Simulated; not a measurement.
# K2SnCl6, PBE: a self-consistent calculation at fixed positions

Program: an electronic-structure code (development build), plane waves with its own PAW datasets. The cell is strained, with displaced atoms. It was generated, and needn't be a real material.

## Input

Lengths are in Å, energies in eV and positions fractional. Keys for the starting density, mixing and convergence are left out.

```yaml
crystal:
  lattice:
    - [0.052916, 5.001596, 5.177338]
    - [5.235964, -0.044544, 5.274797]
    - [5.193241, 5.056332, -0.00182]
  atoms:
    - { symbol: K, position: [0.247816, 0.234297, 0.219992] }
    - { symbol: K, position: [0.763929, 0.724408, 0.759133] }
    - { symbol: Sn, position: [0.03141, 0.999479, 0.97814] }
    - { symbol: Cl, position: [0.791454, 0.238044, 0.260823] }
    - { symbol: Cl, position: [0.256132, 0.739327, 0.241215] }
    - { symbol: Cl, position: [0.246207, 0.699949, 0.774758] }
    - { symbol: Cl, position: [0.69937, 0.25501, 0.764474] }
    - { symbol: Cl, position: [0.250674, 0.253546, 0.740182] }
    - { symbol: Cl, position: [0.745242, 0.788513, 0.237641] }
kpoints:
  mp_grid: { grid: [3, 3, 3], shift: [0.0, 0.0, 0.5] }
magnetization:
  spin_polarized: false
scf:
  occupations: { method: fermi_dirac }
  lower_state_search: "off"
hamiltonian:
  pseudopotentials: { kind: paw }
  xc: pbe
basis:
  ecutwfc: 420
```

## Result

- Free energy: -15588.9434 eV per cell, -1732.1048 eV per atom (its zero depends on the PAW datasets)
- Energy extrapolated to zero smearing: -15588.9426 eV per cell
- Valence electrons: 74
- k-points at the start of the run: 14
- Spin: not polarised

Electrons near each atom are the smooth valence density's integral over a sphere (radii in Å: K 1.40, Sn 1.40, Cl 1.28). The spheres may overlap, only waves up to 11 Å⁻¹ are summed, and the values aren't ionic charges.

| Atom | Electrons |
|---|---|
| K 1 | 7.79 |
| K 2 | 7.77 |
| Sn 3 | 11.97 |
| Cl 4 | 6.15 |
| Cl 5 | 6.18 |
| Cl 6 | 6.14 |
| Cl 7 | 6.12 |
| Cl 8 | 6.16 |
| Cl 9 | 6.16 |

Long-wave Fourier components of the smooth valence density, as its integral over the cell times exp(-iG·r), in electrons:

| h k l | d, Å | Re | Im |
|---|---|---|---|
| 0 1 0 | 6.021 | 10.5 | -0.49 |
| 0 0 1 | 5.957 | 14.9 | 1.51 |
| 1 1 1 | 5.952 | 7.29 | -0.94 |
| 1 0 0 | 5.873 | 11.5 | -2.61 |
| 1 1 0 | 5.226 | 7.68 | 0.48 |
| 0 1 1 | 5.188 | 8.31 | -2.83 |
| 1 0 1 | 5.051 | 8.06 | -4.03 |
| 1 2 1 | 3.716 | 12.3 | 4.48 |
| 0 1 -1 | 3.667 | 11.5 | 3.57 |
| 1 0 -1 | 3.648 | 11.2 | -2.38 |
| 1 1 2 | 3.623 | 11.4 | 3.64 |
| 1 -1 0 | 3.615 | 12.0 | -0.86 |
| 2 1 1 | 3.597 | 11.2 | -4.25 |
| 1 2 0 | 3.172 | 4.70 | -1.71 |

This state isn't known to be the ground state.
